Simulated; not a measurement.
# PbGeS4Yb2, PBE: a self-consistent calculation at fixed positions

Program: an electronic-structure code (development build), plane waves with its own PAW datasets. The cell is a known structure type with other elements put in, at an estimated volume. It was generated, and needn't be a real material.

## Input

Lengths are in Å, energies in eV and positions fractional. Keys for the starting density, mixing and convergence are left out.

```yaml
crystal:
  lattice:
    - [-3.39322231, 3.39322231, 4.03722879]
    - [3.39322231, -3.39322231, 4.03722879]
    - [3.39322231, 3.39322231, -4.03722879]
  atoms:
    - { symbol: Pb, position: [0.0, 0.0, 0.0], spin: 0.0 }
    - { symbol: Ge, position: [0.5, 0.5, 0.0], spin: 0.0 }
    - { symbol: S, position: [0.4654, 0.4654, 0.606], spin: 0.0 }
    - { symbol: S, position: [0.5346, 0.1406, 0.0], spin: 0.0 }
    - { symbol: S, position: [0.8594, 0.8594, 0.394], spin: 0.0 }
    - { symbol: S, position: [0.1406, 0.5346, 0.0], spin: 0.0 }
    - { symbol: Yb, position: [0.75, 0.25, 0.5], spin: 1.0 }
    - { symbol: Yb, position: [0.25, 0.75, 0.5], spin: 1.0 }
kpoints:
  mp_grid: { grid: [4, 4, 4], shift: [0.0, 0.0, 0.0] }
magnetization:
  spin_polarized: true
scf:
  occupations: { method: cold, width: 0.1563 }
hamiltonian:
  pseudopotentials: { kind: paw }
  xc: pbe
basis:
  ecutwfc: 420
```

## Result

- Free energy: -47405.9204 eV per cell, -5925.7401 eV per atom (its zero depends on the PAW datasets)
- Energy extrapolated to zero smearing: -47405.9263 eV per cell
- Valence electrons: 100
- k-points at the start of the run: 13
- Spin: collinear, with every site's spin moment under 0.01 μB

Electrons near each atom are the smooth valence density's integral over a sphere (radii in Å: Pb 1.40, Ge 1.40, S 1.32, Yb 1.40). The spheres may overlap, only waves up to 11 Å⁻¹ are summed, and the values aren't ionic charges.

| Atom | Electrons |
|---|---|
| Pb 1 | 11.84 |
| Ge 2 | 13.14 |
| S 3 | 5.47 |
| S 4 | 5.47 |
| S 5 | 5.47 |
| S 6 | 5.47 |
| Yb 7 | 22.26 |
| Yb 8 | 22.26 |

Long-wave Fourier components of the smooth valence density, as its integral over the cell times exp(-iG·r), in electrons:

| h k l | d, Å | Re | Im |
|---|---|---|---|
| 0 1 0 | 5.195 | -4.18 | 0.00 |
| 0 1 -1 | 5.195 | -4.18 | 0.00 |
| 1 0 0 | 5.195 | -4.18 | 0.00 |
| 1 0 -1 | 5.195 | -4.18 | 0.00 |
| 0 0 1 | 4.799 | -16.1 | 0.00 |
| 1 -1 0 | 4.799 | -16.1 | 0.00 |
| 1 1 -1 | 4.037 | -24.7 | 0.00 |
| 1 -1 1 | 3.393 | 43.6 | 0.00 |
| 1 -1 -1 | 3.393 | 43.6 | 0.00 |
| 0 2 -1 | 3.089 | 50.6 | -8.96 |
| 1 1 0 | 3.089 | 50.6 | 8.96 |
| 1 1 -2 | 3.089 | 50.6 | 8.96 |
| 2 0 -1 | 3.089 | 50.6 | -8.96 |
| 0 1 1 | 2.841 | -0.97 | -4.83 |

This state isn't known to be the ground state.
